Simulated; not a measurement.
# ErO4Bi2Cl, PBE: a self-consistent calculation at fixed positions

Program: an electronic-structure code (development build), plane waves with its own PAW datasets. The cell matches entry 1526503 of the Crystallography Open Database, at 1.048 times its volume per atom.

## Input

Lengths are in Å, energies in eV and positions fractional. Keys for the starting density, mixing and convergence are left out.

```yaml
crystal:
  lattice:
    - [3.901654, 0.0, 0.0]
    - [0.0, 3.901654, 0.0]
    - [0.0, 0.0, 9.016475]
  atoms:
    - { symbol: Er, position: [0.0, 0.0, 0.0] }
    - { symbol: O, position: [0.5, 0.0, 0.848] }
    - { symbol: O, position: [0.0, 0.5, 0.848] }
    - { symbol: O, position: [0.5, 0.0, 0.152] }
    - { symbol: O, position: [0.0, 0.5, 0.152] }
    - { symbol: Bi, position: [0.5, 0.5, 0.7196] }
    - { symbol: Bi, position: [0.5, 0.5, 0.2804] }
    - { symbol: Cl, position: [0.0, 0.0, 0.5] }
kpoints:
  mp_grid: { grid: [5, 5, 2], shift: [0.0, 0.0, 0.0] }
magnetization:
  spin_polarized: false
scf:
  occupations: { method: fermi_dirac }
  lower_state_search: "off"
hamiltonian:
  pseudopotentials: { kind: paw }
  xc: pbe
basis:
  ecutwfc: 420
```

## Result

- Free energy: -40233.2701 eV per cell, -5029.1588 eV per atom (its zero depends on the PAW datasets)
- Energy extrapolated to zero smearing: -40232.9752 eV per cell
- Valence electrons: 83
- k-points at the start of the run: 12
- Spin: not polarised

Electrons near each atom are the smooth valence density's integral over a sphere (radii in Å: Er 1.40, O 0.95, Bi 1.40, Cl 1.28). The spheres may overlap, only waves up to 11 Å⁻¹ are summed, and the values aren't ionic charges.

| Atom | Electrons |
|---|---|
| Er 1 | 19.97 |
| O 2 | 5.66 |
| O 3 | 5.66 |
| O 4 | 5.66 |
| O 5 | 5.66 |
| Bi 6 | 12.67 |
| Bi 7 | 12.67 |
| Cl 8 | 6.18 |

Long-wave Fourier components of the smooth valence density, as its integral over the cell times exp(-iG·r), in electrons:

| h k l | d, Å | Re | Im |
|---|---|---|---|
| 0 0 1 | 9.017 | 22.5 | 0.00 |
| 0 0 2 | 4.508 | -4.17 | 0.00 |
| 0 1 0 | 3.902 | 1.91 | 0.00 |
| 1 0 0 | 3.902 | 1.91 | 0.00 |
| 0 1 1 | 3.581 | 15.3 | 0.00 |
| 0 1 -1 | 3.581 | 15.3 | 0.00 |
| 1 0 1 | 3.581 | 15.3 | 0.00 |
| 1 0 -1 | 3.581 | 15.3 | 0.00 |
| 0 0 3 | 3.006 | 2.11 | 0.00 |
| 0 1 2 | 2.950 | 32.0 | 0.00 |
| 0 1 -2 | 2.950 | 32.0 | 0.00 |
| 1 0 2 | 2.950 | 32.0 | 0.00 |
| 1 0 -2 | 2.950 | 32.0 | 0.00 |
| 1 1 0 | 2.759 | 14.0 | 0.00 |

This state isn't known to be the ground state.
